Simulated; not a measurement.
# Mo2Se4Cs4, a composed functional: a self-consistent calculation at fixed positions

Program: an electronic-structure code (development build), plane waves with its own PAW datasets. The cell is a known structure type with other elements put in, then strained and with its atoms displaced. It was generated, and needn't be a real material.

## Input

Lengths are in Å, energies in eV and positions fractional. Keys for the starting density, mixing and convergence are left out.

```yaml
crystal:
  lattice:
    - [0.092258, -0.129516, 6.754589]
    - [7.768604, 0.035131, 0.10475]
    - [3.871325, 7.505391, -3.463688]
  atoms:
    - { symbol: Mo, position: [0.229088, 0.987939, 0.985124] }
    - { symbol: Mo, position: [0.726093, 0.998403, 0.976581] }
    - { symbol: Se, position: [0.891565, 0.305563, 0.780404] }
    - { symbol: Se, position: [0.098718, 0.7285, 0.185385] }
    - { symbol: Se, position: [0.596309, 0.08216, 0.193286] }
    - { symbol: Se, position: [0.393347, 0.93364, 0.810152] }
    - { symbol: Cs, position: [0.153235, 0.173362, 0.304574] }
    - { symbol: Cs, position: [0.854059, 0.816126, 0.729576] }
    - { symbol: Cs, position: [0.344631, 0.490009, 0.691818] }
    - { symbol: Cs, position: [0.656574, 0.544428, 0.287079] }
kpoints:
  mp_grid: { grid: [2, 2, 1], shift: [0, 0, 0] }
magnetization:
  spin_polarized: false
scf:
  occupations: { method: fermi_dirac }
hamiltonian:
  pseudopotentials: { kind: paw }
  xc:
    exchange: pbe
    correlation: pbe
    exx: { coeff: 0.151, omega: 0.208 }
basis:
  ecutwfc: 420
```

## Result

The hybrid ran on the mesh above. Its free energy and density were then corrected to a 3×3×3 mesh, by adding the change that a PBE run showed between the two meshes.

- Free energy: -54493.4589 eV per cell, -5449.3459 eV per atom (its zero depends on the PAW datasets)
- Valence electrons: 128
- k-points at the start of the run: 4
- Spin: not polarised

Electrons near each atom are the smooth valence density's integral over a sphere (radii in Å: Mo 1.40, Se 1.40, Cs 1.40). The spheres may overlap, only waves up to 11 Å⁻¹ are summed, and the values aren't ionic charges.

| Atom | Electrons |
|---|---|
| Mo 1 | 12.49 |
| Mo 2 | 12.46 |
| Se 3 | 14.97 |
| Se 4 | 15.10 |
| Se 5 | 14.95 |
| Se 6 | 15.27 |
| Cs 7 | 6.68 |
| Cs 8 | 6.70 |
| Cs 9 | 6.69 |
| Cs 10 | 6.70 |

Long-wave Fourier components of the smooth valence density, as its integral over the cell times exp(-iG·r), in electrons:

| h k l | d, Å | Re | Im |
|---|---|---|---|
| 0 0 1 | 7.419 | 37.0 | 3.89 |
| 0 1 1 | 6.908 | 39.6 | 4.87 |
| 0 1 0 | 6.853 | 36.4 | 2.15 |
| 1 0 -1 | 6.233 | -0.26 | -1.69 |
| 1 0 0 | 6.057 | 0.02 | -0.09 |
| 1 1 0 | 5.165 | -1.76 | -1.06 |
| 1 -1 -1 | 5.027 | -3.27 | -1.05 |
| 1 1 -1 | 4.284 | -27.8 | 3.69 |
| 1 -1 -2 | 4.230 | 24.8 | -1.38 |
| 1 1 1 | 4.194 | 26.3 | 1.54 |
| 0 1 2 | 4.190 | 20.6 | 9.69 |
| 0 1 -1 | 4.153 | 22.3 | 4.09 |
| 1 -1 0 | 4.096 | -30.2 | -4.79 |
| 1 0 -2 | 4.064 | -1.68 | -1.17 |

This state isn't known to be the ground state.
